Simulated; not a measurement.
# In2Sb2, PBE: a self-consistent calculation at fixed positions

Program: an electronic-structure code (development build), plane waves with its own PAW datasets. The cell is strained, with displaced atoms. It was generated, and needn't be a real material.

## Input

Lengths are in Å, energies in eV and positions fractional. Keys for the starting density, mixing and convergence are left out.

```yaml
crystal:
  lattice:
    - [5.400983, -0.120231, 0.131]
    - [-0.12494, 6.00307, -0.014271]
    - [0.071493, -0.007495, 3.136602]
  atoms:
    - { symbol: In, position: [0.033843, 0.020839, 0.062543] }
    - { symbol: In, position: [0.972046, 0.516542, 0.997703] }
    - { symbol: Sb, position: [0.478933, 0.014052, 0.249486] }
    - { symbol: Sb, position: [0.502535, 0.499078, 0.290585] }
kpoints:
  mp_grid: { grid: [4, 3, 6], shift: [0.5, 0.5, 0.5] }
magnetization:
  spin_polarized: false
scf:
  occupations: { method: fermi_dirac }
  lower_state_search: "off"
hamiltonian:
  pseudopotentials: { kind: paw }
  xc: pbe
basis:
  ecutwfc: 420
```

## Result

- Free energy: -24163.0747 eV per cell, -6040.7687 eV per atom (its zero depends on the PAW datasets)
- Energy extrapolated to zero smearing: -24163.0334 eV per cell
- Valence electrons: 56
- k-points at the start of the run: 36
- Spin: not polarised

Electrons near each atom are the smooth valence density's integral over a sphere (radii in Å: In 1.40, Sb 1.40). The spheres may overlap, only waves up to 11 Å⁻¹ are summed, and the values aren't ionic charges.

| Atom | Electrons |
|---|---|
| In 1 | 11.60 |
| In 2 | 11.53 |
| Sb 3 | 13.21 |
| Sb 4 | 13.15 |

Long-wave Fourier components of the smooth valence density, as its integral over the cell times exp(-iG·r), in electrons:

| h k l | d, Å | Re | Im |
|---|---|---|---|
| 0 1 0 | 5.999 | -0.08 | -1.50 |
| 1 0 0 | 5.393 | -3.69 | -1.82 |
| 1 -1 0 | 4.099 | 0.59 | -5.99 |
| 1 1 0 | 3.928 | -0.51 | -4.33 |
| 0 0 1 | 3.134 | 12.8 | -20.9 |
| 0 2 0 | 2.999 | 32.2 | -4.96 |
| 0 1 -1 | 2.781 | 2.71 | 2.89 |
| 0 1 1 | 2.774 | 0.43 | -3.11 |
| 1 0 1 | 2.767 | 13.7 | 13.5 |
| 2 0 0 | 2.696 | 28.3 | 1.38 |
| 1 -2 0 | 2.670 | -2.63 | 0.64 |
| 1 0 -1 | 2.656 | 16.1 | -13.3 |
| 1 2 0 | 2.575 | -3.17 | -2.81 |
| 1 -1 1 | 2.536 | -4.24 | -4.69 |

This state isn't known to be the ground state.
